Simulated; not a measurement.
# Si4Hf4, PBE: a self-consistent calculation at fixed positions

Program: an electronic-structure code (development build), plane waves with its own PAW datasets. The cell is a known structure type with other elements put in, then strained and with its atoms displaced. It was generated, and needn't be a real material.

## Input

Lengths are in Å, energies in eV and positions fractional. Keys for the starting density, mixing and convergence are left out.

```yaml
crystal:
  lattice:
    - [7.649645, 0.003148, -0.02395]
    - [0.001527, 3.687519, 0.007574]
    - [-0.01729, 0.011275, 5.466328]
  atoms:
    - { symbol: Si, position: [0.041207, 0.187251, 0.594304] }
    - { symbol: Si, position: [0.473923, 0.772035, 0.089837] }
    - { symbol: Si, position: [0.530298, 0.287689, 0.842771] }
    - { symbol: Si, position: [0.965681, 0.749826, 0.335077] }
    - { symbol: Hf, position: [0.183934, 0.211359, 0.109324] }
    - { symbol: Hf, position: [0.340377, 0.739962, 0.700303] }
    - { symbol: Hf, position: [0.713583, 0.193399, 0.379241] }
    - { symbol: Hf, position: [0.845805, 0.748553, 0.915629] }
kpoints:
  mp_grid: { grid: [3, 5, 4], shift: [0.5, 0.5, 0.0] }
magnetization:
  spin_polarized: false
scf:
  occupations: { method: fermi_dirac }
  lower_state_search: "off"
hamiltonian:
  pseudopotentials: { kind: paw }
  xc: pbe
basis:
  ecutwfc: 420
```

## Result

- Free energy: -65430.6287 eV per cell, -8178.8286 eV per atom (its zero depends on the PAW datasets)
- Energy extrapolated to zero smearing: -65430.5672 eV per cell
- Valence electrons: 120
- k-points at the start of the run: 31
- Spin: not polarised

Electrons near each atom are the smooth valence density's integral over a sphere (radii in Å: Si 1.40, Hf 1.40). The spheres may overlap, only waves up to 11 Å⁻¹ are summed, and the values aren't ionic charges.

| Atom | Electrons |
|---|---|
| Si 1 | 3.61 |
| Si 2 | 3.82 |
| Si 3 | 3.88 |
| Si 4 | 3.90 |
| Hf 5 | 23.93 |
| Hf 6 | 24.27 |
| Hf 7 | 23.93 |
| Hf 8 | 23.93 |

Long-wave Fourier components of the smooth valence density, as its integral over the cell times exp(-iG·r), in electrons:

| h k l | d, Å | Re | Im |
|---|---|---|---|
| 1 0 0 | 7.649 | 4.87 | 0.91 |
| 0 0 1 | 5.466 | 13.8 | 3.09 |
| 1 0 -1 | 4.461 | 7.53 | -0.95 |
| 1 0 1 | 4.434 | 28.3 | -17.6 |
| 2 0 0 | 3.825 | -40.0 | 13.1 |
| 0 1 0 | 3.688 | 10.7 | 2.03 |
| 1 1 0 | 3.323 | 2.27 | 0.09 |
| 1 -1 0 | 3.321 | 0.94 | 5.53 |
| 2 0 -1 | 3.143 | 35.6 | -2.94 |
| 2 0 1 | 3.125 | -36.9 | 13.5 |
| 0 1 1 | 3.063 | -46.0 | 1.13 |
| 0 1 -1 | 3.051 | 43.1 | 17.4 |
| 1 -1 -1 | 2.846 | 41.1 | -5.87 |
| 1 1 1 | 2.841 | -33.5 | 2.26 |

This state isn't known to be the ground state.
